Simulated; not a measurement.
# Sb2Te4Sn, r2SCAN: a self-consistent calculation at fixed positions

Program: an electronic-structure code (development build), plane waves with its own PAW datasets. The cell is strained, with displaced atoms. It was generated, and needn't be a real material.

## Input

Lengths are in Å, energies in eV and positions fractional. Keys for the starting density, mixing and convergence are left out.

```yaml
crystal:
  lattice:
    - [4.385784, 0.076762, 0.000549]
    - [-2.126414, 3.658921, -0.02953]
    - [-2.168961, 1.085107, 13.24504]
  atoms:
    - { symbol: Sb, position: [0.399192, 0.508542, 0.306694] }
    - { symbol: Sb, position: [0.541855, 0.374065, 0.70895] }
    - { symbol: Te, position: [0.156535, 0.899615, 0.412539] }
    - { symbol: Te, position: [0.853913, 0.217936, 0.565423] }
    - { symbol: Sn, position: [0.03195, 0.963058, 0.007405] }
    - { symbol: Te, position: [0.266303, 0.689216, 0.860438] }
    - { symbol: Te, position: [0.714864, 0.2406, 0.147742] }
kpoints:
  mp_grid: { grid: [5, 5, 2], shift: [0.0, 0.5, 0.5] }
magnetization:
  spin_polarized: false
scf:
  occupations: { method: fermi_dirac }
  lower_state_search: "off"
hamiltonian:
  pseudopotentials: { kind: paw }
  xc: r2scan
basis:
  ecutwfc: 500
```

## Result

- Free energy: -47015.9636 eV per cell, -6716.5662 eV per atom (its zero depends on the PAW datasets)
- Energy extrapolated to zero smearing: -47015.9439 eV per cell
- Valence electrons: 108
- k-points at the start of the run: 25
- Spin: not polarised

Electrons near each atom are the smooth valence density's integral over a sphere (radii in Å: Sb 1.40, Te 1.40, Sn 1.40). The spheres may overlap, only waves up to 11 Å⁻¹ are summed, and the values aren't ionic charges.

| Atom | Electrons |
|---|---|
| Sb 1 | 13.08 |
| Sb 2 | 12.89 |
| Te 3 | 14.20 |
| Te 4 | 14.07 |
| Sn 5 | 12.06 |
| Te 6 | 14.08 |
| Te 7 | 14.07 |

Long-wave Fourier components of the smooth valence density, as the integral over the cell of the density times exp(-iG·r), in electrons:

| h k l | d, Å | Re | Im |
|---|---|---|---|
| 0 0 1 | 13.254 | -3.45 | -2.58 |
| 0 0 2 | 6.627 | 0.22 | 3.45 |
| 0 0 3 | 4.418 | 3.02 | -2.94 |
| 1 0 0 | 3.810 | 0.36 | -5.96 |
| 1 0 -1 | 3.767 | 0.81 | 0.45 |
| 1 -1 -1 | 3.694 | -1.30 | 4.37 |
| 0 1 0 | 3.685 | -0.59 | -9.49 |
| 1 -1 0 | 3.656 | -6.58 | -5.61 |
| 0 1 1 | 3.623 | 1.47 | 2.84 |
| 1 0 1 | 3.565 | 1.54 | -2.80 |
| 0 1 -1 | 3.482 | 3.90 | 12.8 |
| 1 -1 -2 | 3.468 | -2.20 | -8.14 |
| 1 0 -2 | 3.462 | -8.02 | 0.79 |
| 1 -1 1 | 3.376 | -0.97 | -4.10 |

This state isn't known to be the ground state.
